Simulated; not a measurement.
# K2SiF6, PBE: a self-consistent calculation at fixed positions

Program: an electronic-structure code (development build), plane waves with its own PAW datasets. The cell is strained, with displaced atoms. It was generated, and needn't be a real material.

## Input

Lengths are in Å, energies in eV and positions fractional. Keys for the starting density, mixing and convergence are left out.

```yaml
crystal:
  lattice:
    - [-0.019263, 4.059067, 4.06156]
    - [4.047981, -0.045461, 4.087758]
    - [4.014601, 4.051884, -0.01208]
  atoms:
    - { symbol: K, position: [0.254389, 0.257174, 0.229718] }
    - { symbol: K, position: [0.751857, 0.763258, 0.7479] }
    - { symbol: Si, position: [0.004858, 0.993836, 0.000433] }
    - { symbol: F, position: [0.80981, 0.199037, 0.186234] }
    - { symbol: F, position: [0.199553, 0.799893, 0.185162] }
    - { symbol: F, position: [0.236433, 0.786548, 0.787497] }
    - { symbol: F, position: [0.805543, 0.211021, 0.781913] }
    - { symbol: F, position: [0.207682, 0.193416, 0.792632] }
    - { symbol: F, position: [0.785324, 0.813182, 0.195547] }
kpoints:
  mp_grid: { grid: [4, 4, 4], shift: [0.0, 0.0, 0.0] }
magnetization:
  spin_polarized: false
scf:
  occupations: { method: fermi_dirac }
  lower_state_search: "off"
hamiltonian:
  pseudopotentials: { kind: paw }
  xc: pbe
basis:
  ecutwfc: 420
```

## Result

- Free energy: -8572.2249 eV per cell, -952.4694 eV per atom (its zero depends on the PAW datasets)
- Energy extrapolated to zero smearing: -8572.2249 eV per cell
- Valence electrons: 64
- k-points at the start of the run: 36
- Spin: not polarised

Electrons near each atom are the smooth valence density's integral over a sphere (radii in Å: K 1.40, Si 1.40, F 0.96). The spheres may overlap, only waves up to 11 Å⁻¹ are summed, and the values aren't ionic charges.

| Atom | Electrons |
|---|---|
| K 1 | 7.82 |
| K 2 | 7.82 |
| Si 3 | 9.86 |
| F 4 | 6.88 |
| F 5 | 6.90 |
| F 6 | 6.81 |
| F 7 | 6.81 |
| F 8 | 6.85 |
| F 9 | 6.84 |

Long-wave Fourier components of the smooth valence density, as its integral over the cell times exp(-iG·r), in electrons:

| h k l | d, Å | Re | Im |
|---|---|---|---|
| 0 1 0 | 4.736 | 14.1 | -0.03 |
| 1 0 0 | 4.696 | 12.1 | -0.50 |
| 0 0 1 | 4.684 | 14.4 | 0.99 |
| 1 1 1 | 4.666 | 14.1 | 0.36 |
| 1 1 0 | 4.080 | 3.80 | -0.82 |
| 1 0 1 | 4.078 | 3.94 | -1.62 |
| 0 1 1 | 4.041 | 3.71 | -0.27 |
| 0 1 -1 | 2.898 | 3.97 | 0.05 |
| 1 -1 0 | 2.889 | 3.12 | 2.47 |
| 1 2 1 | 2.876 | 4.23 | -0.93 |
| 2 1 1 | 2.871 | 3.59 | -2.96 |
| 1 0 -1 | 2.866 | 2.97 | 0.05 |
| 1 1 2 | 2.852 | 4.34 | -0.54 |
| 1 -1 1 | 2.473 | -1.07 | -0.81 |

This state isn't known to be the ground state.
